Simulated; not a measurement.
# SnTl2Cl6, a composed functional: a self-consistent calculation at fixed positions

Program: an electronic-structure code (development build), plane waves with its own PAW datasets. The cell matches entry 1010177 of the Crystallography Open Database, at 0.979 times its volume per atom.

## Input

Lengths are in Å, energies in eV and positions fractional. Keys for the starting density, mixing and convergence are left out.

```yaml
crystal:
  lattice:
    - [0.0, 4.949313, 4.949313]
    - [4.949313, 0.0, 4.949313]
    - [4.949313, 4.949313, 0.0]
  atoms:
    - { symbol: Sn, position: [0.0, 0.0, 0.0] }
    - { symbol: Tl, position: [0.25, 0.25, 0.25] }
    - { symbol: Tl, position: [0.75, 0.75, 0.75] }
    - { symbol: Cl, position: [0.76, 0.24, 0.24] }
    - { symbol: Cl, position: [0.24, 0.76, 0.24] }
    - { symbol: Cl, position: [0.24, 0.76, 0.76] }
    - { symbol: Cl, position: [0.76, 0.24, 0.76] }
    - { symbol: Cl, position: [0.24, 0.24, 0.76] }
    - { symbol: Cl, position: [0.76, 0.76, 0.24] }
kpoints:
  mp_grid: { grid: [2, 2, 2], shift: [0, 0, 0] }
magnetization:
  spin_polarized: false
scf:
  occupations: { method: cold, width: 0.0461 }
hamiltonian:
  pseudopotentials: { kind: paw }
  xc:
    exchange: pbe
    correlation: pbe
    exx: { coeff: 0.309, omega: 0.119 }
basis:
  ecutwfc: 420
```

## Result

The hybrid ran on the mesh above. Its free energy and density were then corrected to a 3×3×3 mesh, by adding the change that a PBE run showed between the two meshes.

- Free energy: -35417.8026 eV per cell, -3935.3114 eV per atom (its zero depends on the PAW datasets)
- Valence electrons: 82
- k-points at the start of the run: 3
- Spin: not polarised

Electrons near each atom are the smooth valence density's integral over a sphere (radii in Å: Sn 1.40, Tl 1.40, Cl 1.28). The spheres may overlap, only waves up to 11 Å⁻¹ are summed, and the values aren't ionic charges.

| Atom | Electrons |
|---|---|
| Sn 1 | 12.46 |
| Tl 2 | 11.08 |
| Tl 3 | 11.08 |
| Cl 4 | 6.27 |
| Cl 5 | 6.27 |
| Cl 6 | 6.27 |
| Cl 7 | 6.27 |
| Cl 8 | 6.27 |
| Cl 9 | 6.27 |

Long-wave Fourier components of the smooth valence density, as its integral over the cell times exp(-iG·r), in electrons:

| h k l | d, Å | Re | Im |
|---|---|---|---|
| 0 0 1 | 5.715 | 13.7 | 0.00 |
| 0 1 0 | 5.715 | 13.7 | 0.00 |
| 1 0 0 | 5.715 | 13.7 | 0.00 |
| 1 1 1 | 5.715 | 13.7 | 0.00 |
| 0 1 1 | 4.949 | 2.11 | 0.00 |
| 1 0 1 | 4.949 | 2.11 | 0.00 |
| 1 1 0 | 4.949 | 2.11 | 0.00 |
| 0 1 -1 | 3.500 | 16.5 | 0.00 |
| 1 0 -1 | 3.500 | 16.5 | 0.00 |
| 1 1 2 | 3.500 | 16.5 | 0.00 |
| 1 2 1 | 3.500 | 16.5 | 0.00 |
| 1 -1 0 | 3.500 | 16.5 | 0.00 |
| 2 1 1 | 3.500 | 16.5 | 0.00 |
| 0 1 2 | 2.985 | 7.55 | 0.00 |

This state isn't known to be the ground state.
